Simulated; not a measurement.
# Zr4Ni2, a composed functional: a self-consistent calculation at fixed positions

Program: an electronic-structure code (development build), plane waves with its own PAW datasets. The cell matches entry 2310220 of the Crystallography Open Database, at 0.973 times its volume per atom.

## Input

Lengths are in Å, energies in eV and positions fractional. Keys for the starting density, mixing and convergence are left out.

```yaml
crystal:
  lattice:
    - [-3.2089816, 3.2089816, 2.59661457]
    - [3.2089816, -3.2089816, 2.59661457]
    - [3.2089816, 3.2089816, -2.59661457]
  atoms:
    - { symbol: Zr, position: [0.6629, 0.1629, 0.8258] }
    - { symbol: Zr, position: [0.1629, 0.3371, 0.5] }
    - { symbol: Zr, position: [0.3371, 0.8371, 0.1742] }
    - { symbol: Zr, position: [0.8371, 0.6629, 0.5] }
    - { symbol: Ni, position: [0.25, 0.25, 0.0], spin: 2.0 }
    - { symbol: Ni, position: [0.75, 0.75, 0.0], spin: -2.0 }
kpoints:
  mp_grid: { grid: [5, 5, 4], shift: [0, 0, 0] }
magnetization:
  spin_polarized: true
scf:
  occupations: { method: fermi_dirac, width: 0.0261 }
hamiltonian:
  pseudopotentials: { kind: paw }
  xc: { exchange: pbe, correlation: pbe, exx: { coeff: 0.21 } }
basis:
  ecutwfc: 420
```

## Result

- Free energy: -28419.4146 eV per cell, -4736.5691 eV per atom (its zero depends on the PAW datasets)
- Energy extrapolated to zero smearing: -28419.4145 eV per cell
- Valence electrons: 84
- k-points at the start of the run: 33
- Spin: collinear
- Total spin moment of the cell: about -0.1 μB

Electrons near each atom are the smooth valence density's integral over a sphere (radii in Å: Zr 1.40, Ni 1.38). The spheres may overlap, only waves up to 11 Å⁻¹ are summed, and the values aren't ionic charges. The spin moments are the program's own, from other spheres that don't overlap.

| Atom | Electrons | Spin moment, μB |
|---|---|---|
| Zr 1 | 10.07 | -0.01 |
| Zr 2 | 10.08 | 0.00 |
| Zr 3 | 10.07 | -0.01 |
| Zr 4 | 10.08 | 0.00 |
| Ni 5 | 17.97 | -0.02 |
| Ni 6 | 17.97 | -0.02 |

Long-wave Fourier components of the smooth valence density, as its integral over the cell times exp(-iG·r), in electrons:

| h k l | d, Å | Re | Im |
|---|---|---|---|
| 0 0 1 | 4.538 | 22.3 | 0.00 |
| 1 -1 0 | 4.538 | 22.4 | 0.00 |
| 1 -1 1 | 3.209 | 16.6 | 0.00 |
| 1 -1 -1 | 3.209 | 16.6 | 0.00 |
| 1 1 -1 | 2.597 | -5.92 | 0.00 |
| 0 1 1 | 2.512 | 14.0 | 0.00 |
| 0 1 -2 | 2.512 | -14.0 | 0.00 |
| 1 0 1 | 2.512 | -14.0 | 0.00 |
| 1 0 -2 | 2.512 | 14.0 | 0.00 |
| 1 -2 0 | 2.512 | -14.0 | 0.00 |
| 1 -2 1 | 2.512 | 14.0 | 0.00 |
| 2 -1 0 | 2.512 | 14.0 | 0.00 |
| 2 -1 -1 | 2.512 | -14.0 | 0.00 |
| 0 0 2 | 2.269 | 26.3 | 0.00 |

This state isn't known to be the ground state.
